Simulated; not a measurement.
# Sr2O3CoTmHg, PBE: a self-consistent calculation at fixed positions

Program: an electronic-structure code (development build), plane waves with its own PAW datasets. The cell is a stack of two films. It was generated, and needn't be a real material.

## Input

Lengths are in Å, energies in eV and positions fractional. Keys for the starting density, mixing and convergence are left out.

```yaml
crystal:
  lattice:
    - [3.550558, 0.061479, 0.009622]
    - [-0.103889, -3.50355, -0.020375]
    - [0.039241, 0.08264, 14.698073]
  atoms:
    - { symbol: Sr, position: [0.158409, 0.430475, 0.537794] }
    - { symbol: Sr, position: [0.134504, 0.407697, 0.207968] }
    - { symbol: O, position: [0.721907, 0.038642, 0.495201] }
    - { symbol: O, position: [0.61205, 0.911073, 0.253207] }
    - { symbol: Co, position: [0.635595, 0.965526, 0.377913] }
    - { symbol: O, position: [0.12856, 0.414753, 0.380669] }
    - { symbol: Tm, position: [0.153172, 0.033541, 0.946363] }
    - { symbol: Hg, position: [0.609769, 0.493874, 0.812972] }
kpoints:
  mp_grid: { grid: [5, 5, 2], shift: [0.5, 0.5, 0.0] }
magnetization:
  spin_polarized: false
scf:
  occupations: { method: fermi_dirac }
  lower_state_search: "off"
hamiltonian:
  pseudopotentials: { kind: paw }
  xc: pbe
basis:
  ecutwfc: 420
```

## Result

- Free energy: -40643.4624 eV per cell, -5080.4328 eV per atom (its zero depends on the PAW datasets)
- Energy extrapolated to zero smearing: -40643.1339 eV per cell
- Valence electrons: 98
- k-points at the start of the run: 26
- Spin: not polarised

Electrons near each atom are the smooth valence density's integral over a sphere (radii in Å: Sr 1.40, O 0.95, Co 1.39, Tm 1.40, Hg 1.40). The spheres may overlap, only waves up to 11 Å⁻¹ are summed, and the values aren't ionic charges.

| Atom | Electrons |
|---|---|
| Sr 1 | 8.29 |
| Sr 2 | 8.08 |
| O 3 | 5.74 |
| O 4 | 5.66 |
| Co 5 | 16.96 |
| O 6 | 5.48 |
| Tm 7 | 20.86 |
| Hg 8 | 18.57 |

Long-wave Fourier components of the smooth valence density, as its integral over the cell times exp(-iG·r), in electrons:

| h k l | d, Å | Re | Im |
|---|---|---|---|
| 0 0 1 | 14.697 | -0.52 | -3.32 |
| 0 0 2 | 7.349 | 4.84 | 40.6 |
| 0 0 3 | 4.899 | -7.33 | 9.52 |
| 0 0 4 | 3.674 | 1.59 | 4.78 |
| 1 0 0 | 3.547 | -4.54 | 0.77 |
| 0 1 0 | 3.501 | 10.9 | -7.64 |
| 1 0 1 | 3.452 | 9.34 | -17.7 |
| 1 0 -1 | 3.444 | 6.30 | -13.9 |
| 0 1 -1 | 3.414 | 0.49 | 13.3 |
| 0 1 1 | 3.397 | 4.91 | -15.6 |
| 1 0 2 | 3.201 | 8.62 | -24.8 |
| 1 0 -2 | 3.188 | 24.6 | -5.40 |
| 0 1 -2 | 3.175 | 22.1 | -19.2 |
| 0 1 2 | 3.147 | 21.5 | 8.17 |

This state isn't known to be the ground state.
